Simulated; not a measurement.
# La2Se4V2O2, r2SCAN +U: a self-consistent calculation at fixed positions

Program: an electronic-structure code (development build), plane waves with its own PAW datasets. The cell is strained, with displaced atoms. It was generated, and needn't be a real material.

## Input

Lengths are in Å, energies in eV and positions fractional. Keys for the starting density, mixing and convergence are left out.

```yaml
crystal:
  lattice:
    - [-0.046682, 3.927129, -0.01459]
    - [5.886224, -2.033917, 0.00293]
    - [0.034553, 0.031338, -8.54985]
  atoms:
    - { symbol: La, position: [0.213668, 0.463976, 0.807225] }
    - { symbol: La, position: [0.764826, 0.53826, 0.192339] }
    - { symbol: Se, position: [0.951185, 0.910141, 0.800911] }
    - { symbol: Se, position: [0.055878, 0.080578, 0.194451] }
    - { symbol: Se, position: [0.626921, 0.290704, 0.536289] }
    - { symbol: Se, position: [0.351401, 0.717844, 0.462567] }
    - { symbol: V, position: [0.516539, 0.012443, 0.998207] }
    - { symbol: V, position: [0.997769, 0.988764, 0.496783] }
    - { symbol: O, position: [0.670743, 0.332393, 0.927741] }
    - { symbol: O, position: [0.345137, 0.681585, 0.053616] }
kpoints:
  mp_grid: { grid: [5, 3, 2], shift: [0.0, 0.5, 0.0] }
magnetization:
  spin_polarized: false
scf:
  occupations: { method: fermi_dirac }
  lower_state_search: "off"
hamiltonian:
  pseudopotentials: { kind: paw }
  xc: r2scan
  hubbard:
    projectors: all-electron-ortho-atomic
    sites: [{ species: V, l: d, u: 6.76, j: 0.61 }]
basis:
  ecutwfc: 500
```

## Result

- Free energy: -41419.1532 eV per cell, -4141.9153 eV per atom (its zero depends on the PAW datasets)
- Energy extrapolated to zero smearing: -41419.1521 eV per cell
- Valence electrons: 124
- k-points at the start of the run: 16
- Spin: not polarised

Electrons near each atom are the smooth valence density's integral over a sphere (radii in Å: La 1.40, Se 1.40, V 1.40, O 0.95). The spheres may overlap, only waves up to 11 Å⁻¹ are summed, and the values aren't ionic charges.

| Atom | Electrons |
|---|---|
| La 1 | 8.20 |
| La 2 | 8.12 |
| Se 3 | 15.23 |
| Se 4 | 15.25 |
| Se 5 | 15.15 |
| Se 6 | 15.21 |
| V 7 | 12.18 |
| V 8 | 11.91 |
| O 9 | 5.78 |
| O 10 | 5.74 |

Eigenvalues of the Hubbard occupation matrices (for one spin):

- V 7 3d: 0.08 0.08 0.16 0.35 0.98
- V 8 3d: 0.05 0.05 0.14 0.51 0.98

Long-wave Fourier components of the smooth valence density, as its integral over the cell times exp(-iG·r), in electrons:

| h k l | d, Å | Re | Im |
|---|---|---|---|
| 0 0 1 | 8.550 | -2.25 | 0.60 |
| 0 1 0 | 5.862 | 19.8 | 1.15 |
| 0 1 1 | 4.846 | 4.04 | -2.16 |
| 0 1 -1 | 4.823 | 4.64 | -0.19 |
| 0 0 2 | 4.275 | 20.8 | 1.07 |
| 1 -1 0 | 3.750 | 5.11 | -2.82 |
| 1 0 0 | 3.696 | 3.98 | -0.17 |
| 0 1 2 | 3.462 | -9.20 | -0.41 |
| 0 1 -2 | 3.446 | 11.3 | 0.65 |
| 1 -1 1 | 3.441 | 2.04 | 1.06 |
| 1 -1 -1 | 3.427 | -4.05 | 2.85 |
| 1 0 1 | 3.404 | -5.32 | 1.89 |
| 1 0 -1 | 3.382 | 6.04 | 1.36 |
| 0 2 0 | 2.931 | 8.78 | 1.86 |

This state isn't known to be the ground state.
